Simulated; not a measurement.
# V2Cl6Cd, a composed functional: a self-consistent calculation at fixed positions

Program: an electronic-structure code (development build), plane waves with its own PAW datasets. The cell is a crystal's, with a point defect. It was generated, and needn't be a real material.

## Input

Lengths are in Å, energies in eV and positions fractional. Keys for the starting density, mixing and convergence are left out.

```yaml
crystal:
  lattice:
    - [3.264901, 5.590043, -0.023743]
    - [-3.080584, 5.483628, -0.049985]
    - [-3.116793, 1.751476, 6.034052]
  atoms:
    - { symbol: V, position: [0.308121, 0.349565, 0.993946] }
    - { symbol: V, position: [0.640612, 0.674762, 0.005527] }
    - { symbol: Cl, position: [0.093004, 0.162152, 0.249992] }
    - { symbol: Cl, position: [0.735317, 0.848545, 0.237661] }
    - { symbol: Cl, position: [0.380751, 0.529837, 0.225836] }
    - { symbol: Cl, position: [0.955537, 0.809388, 0.786022] }
    - { symbol: Cl, position: [0.264761, 0.151644, 0.77631] }
    - { symbol: Cl, position: [0.560235, 0.516477, 0.765328] }
    - { symbol: Cd, position: [0.986467, 0.979226, 0.056149] }
kpoints:
  mp_grid: { grid: [4, 4, 3], shift: [0.0, 0.0, 0.0] }
magnetization:
  spin_polarized: false
scf:
  occupations: { method: fermi_dirac, width: 0.1232 }
  lower_state_search: "off"
hamiltonian:
  pseudopotentials: { kind: paw }
  xc: { exchange: { slater: 0.25, rpbe: 0.75 }, correlation: lda }
total_charge: -2
basis:
  ecutwfc: 420
```

## Result

- Free energy: -20623.3978 eV per cell, -2291.4886 eV per atom (its zero depends on the PAW datasets)
- Energy extrapolated to zero smearing: -20623.1268 eV per cell
- Valence electrons: 90
- k-points at the start of the run: 26
- Spin: not polarised

Electrons near each atom are the smooth valence density's integral over a sphere (radii in Å: V 1.40, Cl 1.28, Cd 1.40). The spheres may overlap, only waves up to 11 Å⁻¹ are summed, and the values aren't ionic charges.

| Atom | Electrons |
|---|---|
| V 1 | 12.27 |
| V 2 | 12.12 |
| Cl 3 | 6.38 |
| Cl 4 | 6.41 |
| Cl 5 | 6.42 |
| Cl 6 | 6.39 |
| Cl 7 | 6.37 |
| Cl 8 | 6.35 |
| Cd 9 | 19.04 |

Long-wave Fourier components of the smooth valence density, as its integral over the cell times exp(-iG·r), in electrons:

| h k l | d, Å | Re | Im |
|---|---|---|---|
| 0 0 1 | 6.059 | 43.8 | -6.18 |
| 1 0 0 | 5.339 | 5.91 | -3.69 |
| 1 1 0 | 5.314 | 6.73 | 3.15 |
| 0 1 1 | 5.179 | 5.49 | -3.07 |
| 1 0 -1 | 4.756 | 3.22 | 5.27 |
| 1 1 1 | 4.698 | 5.95 | -1.11 |
| 0 1 0 | 4.688 | 5.79 | 4.94 |
| 1 1 -1 | 3.536 | 4.29 | 7.48 |
| 1 0 1 | 3.526 | 6.08 | -6.17 |
| 0 1 2 | 3.460 | 3.70 | -7.07 |
| 2 1 0 | 3.237 | 20.9 | 8.41 |
| 1 -1 -1 | 3.171 | 18.7 | 7.64 |
| 1 2 1 | 3.144 | 18.9 | 0.94 |
| 1 0 -2 | 3.046 | 0.08 | 8.52 |

This state isn't known to be the ground state.
